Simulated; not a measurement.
# Ba2Ge2, r2SCANh: a self-consistent calculation at fixed positions

Program: an electronic-structure code (development build), plane waves with its own PAW datasets. The cell is strained, with displaced atoms. It was generated, and needn't be a real material.

## Input

Lengths are in Å, energies in eV and positions fractional. Keys for the starting density, mixing and convergence are left out.

```yaml
crystal:
  lattice:
    - [5.230748, -0.008735, -0.022254]
    - [2.625688, -6.07331, 0.020606]
    - [0.018918, 0.022847, -4.420074]
  atoms:
    - { symbol: Ba, position: [0.153098, 0.70983, 0.753042] }
    - { symbol: Ba, position: [0.928367, 0.230112, 0.284696] }
    - { symbol: Ge, position: [0.427686, 0.110067, 0.808384] }
    - { symbol: Ge, position: [0.516702, 0.886256, 0.262554] }
kpoints:
  mp_grid: { grid: [2, 2, 3], shift: [0, 0, 0] }
magnetization:
  spin_polarized: false
scf:
  occupations: { method: methfessel_paxton, width: 0.143 }
hamiltonian:
  pseudopotentials: { kind: paw }
  xc: r2scanh
basis:
  ecutwfc: 500
```

## Result

The hybrid ran on the mesh above. Its free energy and density were then corrected to a 4×3×4 mesh, by adding the change that an r2SCAN run showed between the two meshes.

- Free energy: -20536.3894 eV per cell, -5134.0973 eV per atom (its zero depends on the PAW datasets)
- Valence electrons: 48
- k-points at the start of the run: 8
- Spin: not polarised

Electrons near each atom are the smooth valence density's integral over a sphere (radii in Å: Ba 1.40, Ge 1.40). The spheres may overlap, only waves up to 11 Å⁻¹ are summed, and the values aren't ionic charges.

| Atom | Electrons |
|---|---|
| Ba 1 | 7.35 |
| Ba 2 | 7.41 |
| Ge 3 | 12.92 |
| Ge 4 | 12.94 |

Long-wave Fourier components of the smooth valence density, as its integral over the cell times exp(-iG·r), in electrons:

| h k l | d, Å | Re | Im |
|---|---|---|---|
| 0 1 0 | 6.069 | 18.5 | 0.03 |
| 1 1 0 | 4.809 | -14.0 | -4.59 |
| 1 0 0 | 4.798 | -13.5 | -6.38 |
| 0 0 1 | 4.420 | 2.14 | -0.64 |
| 0 1 -1 | 3.591 | -2.72 | 0.02 |
| 0 1 1 | 3.555 | 7.04 | -4.00 |
| 1 0 1 | 3.270 | 7.06 | -1.77 |
| 1 1 1 | 3.260 | -17.7 | 1.63 |
| 1 1 -1 | 3.248 | 11.0 | 2.60 |
| 1 0 -1 | 3.231 | -13.3 | -2.52 |
| 1 2 0 | 3.205 | -14.7 | -2.53 |
| 1 -1 0 | 3.195 | -15.6 | 0.40 |
| 0 2 0 | 3.034 | -3.57 | -2.52 |
| 2 1 0 | 2.615 | 20.8 | 4.54 |

This state isn't known to be the ground state.
